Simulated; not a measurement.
# NaO3Pt2, LDA: a self-consistent calculation at fixed positions

Program: an electronic-structure code (development build), plane waves with its own PAW datasets. The cell is a known structure type with other elements put in, at an estimated volume. It was generated, and needn't be a real material.

## Input

Lengths are in Å, energies in eV and positions fractional. Keys for the starting density, mixing and convergence are left out.

```yaml
crystal:
  lattice:
    - [3.163912, 0.0, 0.0]
    - [-1.581956, 2.740028, 0.0]
    - [0.0, 0.0, 8.076437]
  atoms:
    - { symbol: Na, position: [0.0, 0.0, 0.5] }
    - { symbol: O, position: [0.33333, 0.66667, 0.665] }
    - { symbol: O, position: [0.66667, 0.33333, 0.335] }
    - { symbol: O, position: [0.0, 0.0, 0.0] }
    - { symbol: Pt, position: [0.33333, 0.66667, 0.1647] }
    - { symbol: Pt, position: [0.66667, 0.33333, 0.8353] }
kpoints:
  mp_grid: { grid: [7, 7, 3], shift: [0.0, 0.0, 0.5] }
magnetization:
  spin_polarized: false
scf:
  occupations: { method: methfessel_paxton, width: 0.0307 }
  lower_state_search: "off"
hamiltonian:
  pseudopotentials: { kind: paw }
  xc: lda
basis:
  ecutwfc: 420
```

## Result

- Free energy: -27615.3741 eV per cell, -4602.5624 eV per atom (its zero depends on the PAW datasets)
- Energy extrapolated to zero smearing: -27615.3744 eV per cell
- Valence electrons: 63
- k-points at the start of the run: 20
- Spin: not polarised

Electrons near each atom are the smooth valence density's integral over a sphere (radii in Å: Na 1.40, O 0.95, Pt 1.40). The spheres may overlap, only waves up to 11 Å⁻¹ are summed, and the values aren't ionic charges.

| Atom | Electrons |
|---|---|
| Na 1 | 8.71 |
| O 2 | 5.49 |
| O 3 | 5.49 |
| O 4 | 5.53 |
| Pt 5 | 16.79 |
| Pt 6 | 16.79 |

Long-wave Fourier components of the smooth valence density, as its integral over the cell times exp(-iG·r), in electrons:

| h k l | d, Å | Re | Im |
|---|---|---|---|
| 0 0 1 | 8.076 | 8.30 | 0.00 |
| 0 0 2 | 4.038 | -5.22 | 0.00 |
| 0 1 0 | 2.740 | -3.51 | 0.00 |
| 1 0 0 | 2.740 | -3.51 | 0.00 |
| 1 -1 0 | 2.740 | -3.51 | 0.00 |
| 0 0 3 | 2.692 | -13.6 | 0.00 |
| 0 1 1 | 2.595 | 2.87 | 0.00 |
| 0 1 -1 | 2.595 | -13.1 | 0.00 |
| 1 0 1 | 2.595 | -13.1 | 0.00 |
| 1 0 -1 | 2.595 | 2.87 | 0.00 |
| 1 -1 1 | 2.595 | 2.87 | 0.00 |
| 1 -1 -1 | 2.595 | -13.1 | 0.00 |
| 0 1 2 | 2.267 | 31.7 | 0.00 |
| 0 1 -2 | 2.267 | -2.60 | 0.00 |

This state isn't known to be the ground state.
